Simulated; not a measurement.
# O6W2, PBEsol with spin-orbit coupling: a self-consistent calculation at fixed positions

Program: an electronic-structure code (development build), plane waves with its own PAW datasets. The cell matches entry 1521534 of the Crystallography Open Database, at 1.000 times its volume per atom.

## Input

Lengths are in Å, energies in eV and positions fractional. Keys for the starting density, mixing and convergence are left out.

```yaml
crystal:
  lattice:
    - [5.558, 0.0, 0.0]
    - [0.0, 5.558, 0.0]
    - [0.0, 0.0, 3.745]
  atoms:
    - { symbol: O, position: [0.25, 0.25, 0.478] }
    - { symbol: O, position: [0.75, 0.75, 0.522] }
    - { symbol: W, position: [0.25, 0.25, 0.9271], spin: 1, spin_axis: [0.0, 0.0, 1.0] }
    - { symbol: W, position: [0.75, 0.75, 0.0729], spin: 1, spin_axis: [0.0, 0.0, 1.0] }
    - { symbol: O, position: [0.0, 0.0, 0.0] }
    - { symbol: O, position: [0.5, 0.0, 0.0] }
    - { symbol: O, position: [0.5, 0.5, 0.0] }
    - { symbol: O, position: [0.0, 0.5, 0.0] }
kpoints:
  mp_grid: { grid: [3, 3, 5], shift: [0.0, 0.0, 0.5] }
magnetization:
  noncollinear: true
  spin_orbit: true
scf:
  occupations: { method: fermi_dirac }
hamiltonian:
  pseudopotentials: { kind: paw_fr }
  xc: pbesol
basis:
  ecutwfc: 420
```

## Result

- Free energy: -23927.4002 eV per cell, -2990.9250 eV per atom (its zero depends on the PAW datasets)
- Energy extrapolated to zero smearing: -23927.3895 eV per cell
- Valence electrons: 64
- k-points at the start of the run: 9
- Spin: spinor wavefunctions, with every site's spin moment under 0.01 μB

Electrons near each atom are the smooth valence density's integral over a sphere (radii in Å: O 0.95, W 1.40). The spheres may overlap, only waves up to 11 Å⁻¹ are summed, and the values aren't ionic charges.

| Atom | Electrons |
|---|---|
| O 1 | 5.91 |
| O 2 | 5.91 |
| W 3 | 13.48 |
| W 4 | 13.48 |
| O 5 | 5.68 |
| O 6 | 5.68 |
| O 7 | 5.68 |
| O 8 | 5.68 |

Long-wave Fourier components of the smooth valence density, as its integral over the cell times exp(-iG·r), in electrons:

| h k l | d, Å | Re | Im |
|---|---|---|---|
| 1 1 0 | 3.930 | -28.0 | 0.00 |
| 1 -1 0 | 3.930 | 28.0 | 0.00 |
| 0 0 1 | 3.745 | 25.7 | 0.00 |
| 0 1 1 | 3.106 | 5.32 | 0.00 |
| 0 1 -1 | 3.106 | -5.32 | 0.00 |
| 1 0 1 | 3.106 | 5.32 | 0.00 |
| 1 0 -1 | 3.106 | -5.32 | 0.00 |
| 0 2 0 | 2.779 | -4.51 | 0.00 |
| 2 0 0 | 2.779 | -4.51 | 0.00 |
| 1 1 1 | 2.711 | -3.04 | 0.00 |
| 1 1 -1 | 2.711 | -3.04 | 0.00 |
| 1 -1 1 | 2.711 | 3.04 | 0.00 |
| 1 -1 -1 | 2.711 | 3.04 | 0.00 |
| 0 2 1 | 2.232 | 12.0 | 0.00 |

This state isn't known to be the ground state.
